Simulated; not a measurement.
# Ce2In2As2O2, LDA: a self-consistent calculation at fixed positions

Program: an electronic-structure code (development build), plane waves with its own PAW datasets. The cell is a known structure type with other elements put in, at an estimated volume. It was generated, and needn't be a real material.

## Input

Lengths are in Å, energies in eV and positions fractional. Keys for the starting density, mixing and convergence are left out.

```yaml
crystal:
  lattice:
    - [4.294495, 0.0, 0.0]
    - [0.0, 4.294495, 0.0]
    - [0.0, 0.0, 9.549544]
  atoms:
    - { symbol: Ce, position: [0.25, 0.25, 0.1365] }
    - { symbol: Ce, position: [0.75, 0.75, 0.8635] }
    - { symbol: In, position: [0.75, 0.25, 0.5] }
    - { symbol: In, position: [0.25, 0.75, 0.5] }
    - { symbol: As, position: [0.25, 0.25, 0.6625] }
    - { symbol: As, position: [0.75, 0.75, 0.3375] }
    - { symbol: O, position: [0.75, 0.25, 0.0] }
    - { symbol: O, position: [0.25, 0.75, 0.0] }
kpoints:
  mp_grid: { grid: [4, 4, 2], shift: [0.5, 0.5, 0.5] }
magnetization:
  spin_polarized: false
scf:
  occupations: { method: fermi_dirac }
  lower_state_search: "off"
hamiltonian:
  pseudopotentials: { kind: paw }
  xc: lda
basis:
  ecutwfc: 420
```

## Result

- Free energy: -34372.3711 eV per cell, -4296.5464 eV per atom (its zero depends on the PAW datasets)
- Energy extrapolated to zero smearing: -34372.0169 eV per cell
- Valence electrons: 92
- k-points at the start of the run: 3
- Spin: not polarised

Electrons near each atom are the smooth valence density's integral over a sphere (radii in Å: Ce 1.40, In 1.40, As 1.40, O 0.95). The spheres may overlap, only waves up to 11 Å⁻¹ are summed, and the values aren't ionic charges.

| Atom | Electrons |
|---|---|
| Ce 1 | 9.23 |
| Ce 2 | 9.23 |
| In 3 | 11.73 |
| In 4 | 11.73 |
| As 5 | 14.17 |
| As 6 | 14.17 |
| O 7 | 5.56 |
| O 8 | 5.56 |

Long-wave Fourier components of the smooth valence density, as its integral over the cell times exp(-iG·r), in electrons:

| h k l | d, Å | Re | Im |
|---|---|---|---|
| 0 0 1 | 9.550 | -13.5 | 0.00 |
| 0 0 2 | 4.775 | 17.6 | 0.00 |
| 0 1 1 | 3.917 | 10.1 | 0.00 |
| 0 1 -1 | 3.917 | -10.1 | 0.00 |
| 1 0 1 | 3.917 | 10.1 | 0.00 |
| 1 0 -1 | 3.917 | -10.1 | 0.00 |
| 0 1 2 | 3.193 | -28.8 | 0.00 |
| 0 1 -2 | 3.193 | 28.8 | 0.00 |
| 1 0 2 | 3.193 | -28.8 | 0.00 |
| 1 0 -2 | 3.193 | 28.8 | 0.00 |
| 0 0 3 | 3.183 | 5.84 | 0.00 |
| 1 1 0 | 3.037 | -5.30 | 0.00 |
| 1 -1 0 | 3.037 | 5.30 | 0.00 |
| 1 1 1 | 2.894 | -1.22 | 0.00 |

This state isn't known to be the ground state.
